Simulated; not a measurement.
# Si2ONa2Pb2, a composed functional: a self-consistent calculation at fixed positions

Program: an electronic-structure code (development build), plane waves with its own PAW datasets. The cell is a known structure type with other elements put in, at an estimated volume. It was generated, and needn't be a real material.

## Input

Lengths are in Å, energies in eV and positions fractional. Keys for the starting density, mixing and convergence are left out.

```yaml
crystal:
  lattice:
    - [2.609567, 4.519901, 0.0]
    - [-2.609567, 4.519901, 0.0]
    - [0.0, 0.0, 7.036098]
  atoms:
    - { symbol: Si, position: [0.0, 0.0, 0.28] }
    - { symbol: Si, position: [0.0, 0.0, 0.72] }
    - { symbol: O, position: [0.0, 0.0, 0.5] }
    - { symbol: Na, position: [0.3333, 0.3334, 0.5] }
    - { symbol: Na, position: [0.6667, 0.6666, 0.5] }
    - { symbol: Pb, position: [0.3333, 0.3334, 0.0] }
    - { symbol: Pb, position: [0.6667, 0.6666, 0.0] }
kpoints:
  mp_grid: { grid: [4, 4, 3], shift: [0.0, 0.0, 0.0] }
magnetization:
  spin_polarized: false
scf:
  occupations: { method: fermi_dirac }
  lower_state_search: "off"
hamiltonian:
  pseudopotentials: { kind: paw }
  xc: { exchange: rpbe, correlation: vwn5 }
basis:
  ecutwfc: 420
```

## Result

- Free energy: -28921.6536 eV per cell, -4131.6648 eV per atom (its zero depends on the PAW datasets)
- Energy extrapolated to zero smearing: -28921.5911 eV per cell
- Valence electrons: 60
- k-points at the start of the run: 14
- Spin: not polarised

Electrons near each atom are the smooth valence density's integral over a sphere (radii in Å: Si 1.40, O 0.95, Na 1.40, Pb 1.40). The spheres may overlap, only waves up to 11 Å⁻¹ are summed, and the values aren't ionic charges.

| Atom | Electrons |
|---|---|
| Si 1 | 4.39 |
| Si 2 | 4.39 |
| O 3 | 6.10 |
| Na 4 | 8.24 |
| Na 5 | 8.24 |
| Pb 6 | 12.04 |
| Pb 7 | 12.04 |

Long-wave Fourier components of the smooth valence density, as its integral over the cell times exp(-iG·r), in electrons:

| h k l | d, Å | Re | Im |
|---|---|---|---|
| 0 0 1 | 7.036 | 1.27 | 0.00 |
| 0 1 0 | 4.520 | -8.07 | 0.00 |
| 1 1 0 | 4.520 | -8.05 | 0.00 |
| 1 0 0 | 4.520 | -8.05 | 0.00 |
| 0 1 1 | 3.803 | -7.63 | 0.00 |
| 0 1 -1 | 3.803 | -7.63 | 0.00 |
| 1 1 1 | 3.803 | -7.63 | 0.00 |
| 1 1 -1 | 3.803 | -7.63 | 0.00 |
| 1 0 1 | 3.803 | -7.63 | 0.00 |
| 1 0 -1 | 3.803 | -7.63 | 0.00 |
| 0 0 2 | 3.518 | 32.8 | 0.00 |
| 0 1 2 | 2.776 | -10.6 | 0.00 |
| 0 1 -2 | 2.776 | -10.6 | 0.00 |
| 1 0 2 | 2.776 | -10.6 | 0.00 |

This state isn't known to be the ground state.
